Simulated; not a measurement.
# Au2Br6Cs2, PBE with spin-orbit coupling: a self-consistent calculation at fixed positions

Program: an electronic-structure code (development build), plane waves with its own PAW datasets. The cell is a known structure type with other elements put in, at an estimated volume. It was generated, and needn't be a real material.

## Input

Lengths are in Å, energies in eV and positions fractional. Keys for the starting density, mixing and convergence are left out.

```yaml
crystal:
  lattice:
    - [0.0, 7.727871, 0.0]
    - [7.727871, 0.0, 0.0]
    - [3.863935, 3.863935, -5.640114]
  atoms:
    - { symbol: Au, position: [0.0, 0.0, 0.0] }
    - { symbol: Au, position: [0.5, 0.5, 0.0] }
    - { symbol: Br, position: [0.2258, 0.2258, 0.0] }
    - { symbol: Br, position: [0.2258, 0.7742, 0.0] }
    - { symbol: Br, position: [0.7742, 0.7742, 0.0] }
    - { symbol: Br, position: [0.7742, 0.2258, 0.0] }
    - { symbol: Br, position: [0.7139, 0.7139, 0.5722] }
    - { symbol: Br, position: [0.2861, 0.2861, 0.4278] }
    - { symbol: Cs, position: [0.75, 0.25, 0.5] }
    - { symbol: Cs, position: [0.25, 0.75, 0.5] }
kpoints:
  mp_grid: { grid: [3, 3, 3], shift: [0.0, 0.0, 0.5] }
magnetization:
  noncollinear: true
  spin_orbit: true
scf:
  occupations: { method: fermi_dirac, width: 0.0278 }
hamiltonian:
  pseudopotentials: { kind: paw_fr }
  xc: pbe
basis:
  ecutwfc: 420
```

## Result

- Free energy: -54433.8303 eV per cell, -5443.3830 eV per atom (its zero depends on the PAW datasets)
- Energy extrapolated to zero smearing: -54433.8303 eV per cell
- Valence electrons: 98
- k-points at the start of the run: 6
- Spin: spinor wavefunctions, with every site's spin moment under 0.01 μB

Electrons near each atom are the smooth valence density's integral over a sphere (radii in Å: Au 1.40, Br 1.40, Cs 1.40). The spheres may overlap, only waves up to 11 Å⁻¹ are summed, and the values aren't ionic charges.

| Atom | Electrons |
|---|---|
| Au 1 | 17.91 |
| Au 2 | 17.84 |
| Br 3 | 6.10 |
| Br 4 | 6.10 |
| Br 5 | 6.10 |
| Br 6 | 6.10 |
| Br 7 | 6.14 |
| Br 8 | 6.14 |
| Cs 9 | 6.68 |
| Cs 10 | 6.68 |

Long-wave Fourier components of the smooth valence density, as its integral over the cell times exp(-iG·r), in electrons:

| h k l | d, Å | Re | Im |
|---|---|---|---|
| 0 1 0 | 6.375 | 0.84 | 0.00 |
| 1 0 0 | 6.375 | 0.84 | 0.00 |
| 0 1 1 | 6.375 | 0.84 | 0.00 |
| 1 0 1 | 6.375 | 0.84 | 0.00 |
| 0 0 1 | 5.640 | 32.0 | 0.00 |
| 1 1 1 | 5.464 | 31.2 | 0.00 |
| 1 -1 0 | 5.464 | 31.2 | 0.00 |
| 1 1 0 | 3.925 | 29.9 | 0.00 |
| 1 -1 1 | 3.925 | 29.9 | 0.00 |
| 1 -1 -1 | 3.925 | 29.9 | 0.00 |
| 1 1 2 | 3.925 | 29.9 | 0.00 |
| 0 2 1 | 3.864 | 29.3 | 0.00 |
| 2 0 1 | 3.864 | 29.3 | 0.00 |
| 0 1 -1 | 3.381 | 6.43 | 0.00 |

This state isn't known to be the ground state.
